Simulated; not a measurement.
# Mo6Sb2, a composed functional: a self-consistent calculation at fixed positions

Program: an electronic-structure code (development build), plane waves with its own PAW datasets. The cell is a known structure type with other elements put in, at an estimated volume. It was generated, and needn't be a real material.

## Input

Lengths are in Å, energies in eV and positions fractional. Keys for the starting density, mixing and convergence are left out.

```yaml
crystal:
  lattice:
    - [5.11816023, 0.0, 0.0]
    - [0.0, 5.11816023, 0.0]
    - [0.0, 0.0, 5.11816023]
  atoms:
    - { symbol: Mo, position: [0.25, 0.0, 0.5] }
    - { symbol: Mo, position: [0.5, 0.75, 0.0] }
    - { symbol: Mo, position: [0.75, 0.0, 0.5] }
    - { symbol: Mo, position: [0.5, 0.25, 0.0] }
    - { symbol: Mo, position: [0.0, 0.5, 0.75] }
    - { symbol: Mo, position: [0.0, 0.5, 0.25] }
    - { symbol: Sb, position: [0.0, 0.0, 0.0] }
    - { symbol: Sb, position: [0.5, 0.5, 0.5] }
kpoints:
  mp_grid: { grid: [4, 4, 4], shift: [0.0, 0.0, 0.0] }
magnetization:
  spin_polarized: false
scf:
  occupations: { method: fermi_dirac }
  lower_state_search: "off"
hamiltonian:
  pseudopotentials: { kind: paw }
  xc: { exchange: rpw86, correlation: pbe }
basis:
  ecutwfc: 420
```

## Result

- Free energy: -43049.3333 eV per cell, -5381.1667 eV per atom (its zero depends on the PAW datasets)
- Energy extrapolated to zero smearing: -43049.2483 eV per cell
- Valence electrons: 114
- k-points at the start of the run: 10
- Spin: not polarised

Electrons near each atom are the smooth valence density's integral over a sphere (radii in Å: Mo 1.40, Sb 1.40). The spheres may overlap, only waves up to 11 Å⁻¹ are summed, and the values aren't ionic charges.

| Atom | Electrons |
|---|---|
| Mo 1 | 12.80 |
| Mo 2 | 12.80 |
| Mo 3 | 12.80 |
| Mo 4 | 12.80 |
| Mo 5 | 12.80 |
| Mo 6 | 12.80 |
| Sb 7 | 13.47 |
| Sb 8 | 13.47 |

Long-wave Fourier components of the smooth valence density, as its integral over the cell times exp(-iG·r), in electrons:

| h k l | d, Å | Re | Im |
|---|---|---|---|
| 0 1 1 | 3.619 | 1.96 | 0.00 |
| 0 1 -1 | 3.619 | 1.96 | 0.00 |
| 1 0 1 | 3.619 | 1.96 | 0.00 |
| 1 0 -1 | 3.619 | 1.96 | 0.00 |
| 1 1 0 | 3.619 | 1.96 | 0.00 |
| 1 -1 0 | 3.619 | 1.96 | 0.00 |
| 0 0 2 | 2.559 | 28.3 | 0.00 |
| 0 2 0 | 2.559 | 28.3 | 0.00 |
| 2 0 0 | 2.559 | 28.3 | 0.00 |
| 0 1 2 | 2.289 | 21.7 | 0.00 |
| 0 1 -2 | 2.289 | 21.7 | 0.00 |
| 0 2 1 | 2.289 | -21.7 | 0.00 |
| 0 2 -1 | 2.289 | -21.7 | 0.00 |
| 1 0 2 | 2.289 | -21.7 | 0.00 |

This state isn't known to be the ground state.
